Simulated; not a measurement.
# IrHf3N, PBE: a self-consistent calculation at fixed positions

Program: an electronic-structure code (development build), plane waves with its own PAW datasets. The cell is a known structure type with other elements put in, at an estimated volume. It was generated, and needn't be a real material.

## Input

Lengths are in Å, energies in eV and positions fractional. Keys for the starting density, mixing and convergence are left out.

```yaml
crystal:
  lattice:
    - [4.29938, 0.0, 0.0]
    - [0.0, 4.29938, 0.0]
    - [0.0, 0.0, 4.29938]
  atoms:
    - { symbol: Ir, position: [0.0, 0.0, 0.0] }
    - { symbol: Hf, position: [0.0, 0.5, 0.5] }
    - { symbol: Hf, position: [0.5, 0.0, 0.5] }
    - { symbol: Hf, position: [0.5, 0.5, 0.0] }
    - { symbol: "N", position: [0.5, 0.5, 0.5] }
kpoints:
  mp_grid: { grid: [4, 4, 4], shift: [0.0, 0.0, 0.0] }
magnetization:
  spin_polarized: false
scf:
  occupations: { method: fermi_dirac }
  lower_state_search: "off"
hamiltonian:
  pseudopotentials: { kind: paw }
  xc: pbe
basis:
  ecutwfc: 420
```

## Result

- Free energy: -59488.1551 eV per cell, -11897.6310 eV per atom (its zero depends on the PAW datasets)
- Energy extrapolated to zero smearing: -59488.1009 eV per cell
- Valence electrons: 100
- k-points at the start of the run: 10
- Spin: not polarised

Electrons near each atom are the smooth valence density's integral over a sphere (radii in Å: Ir 1.40, Hf 1.40, N 1.02). The spheres may overlap, only waves up to 11 Å⁻¹ are summed, and the values aren't ionic charges.

| Atom | Electrons |
|---|---|
| Ir 1 | 15.89 |
| Hf 2 | 24.28 |
| Hf 3 | 24.28 |
| Hf 4 | 24.28 |
| N 5 | 5.26 |

Long-wave Fourier components of the smooth valence density, as its integral over the cell times exp(-iG·r), in electrons:

| h k l | d, Å | Re | Im |
|---|---|---|---|
| 0 0 1 | 4.299 | -12.0 | 0.00 |
| 0 1 0 | 4.299 | -12.0 | 0.00 |
| 1 0 0 | 4.299 | -12.0 | 0.00 |
| 0 1 1 | 3.040 | -4.01 | 0.00 |
| 0 1 -1 | 3.040 | -4.01 | 0.00 |
| 1 0 1 | 3.040 | -4.01 | 0.00 |
| 1 0 -1 | 3.040 | -4.01 | 0.00 |
| 1 1 0 | 3.040 | -4.01 | 0.00 |
| 1 -1 0 | 3.040 | -4.01 | 0.00 |
| 1 1 1 | 2.482 | 50.2 | 0.00 |
| 1 1 -1 | 2.482 | 50.2 | 0.00 |
| 1 -1 1 | 2.482 | 50.2 | 0.00 |
| 1 -1 -1 | 2.482 | 50.2 | 0.00 |
| 0 0 2 | 2.150 | 48.1 | 0.00 |

This state isn't known to be the ground state.
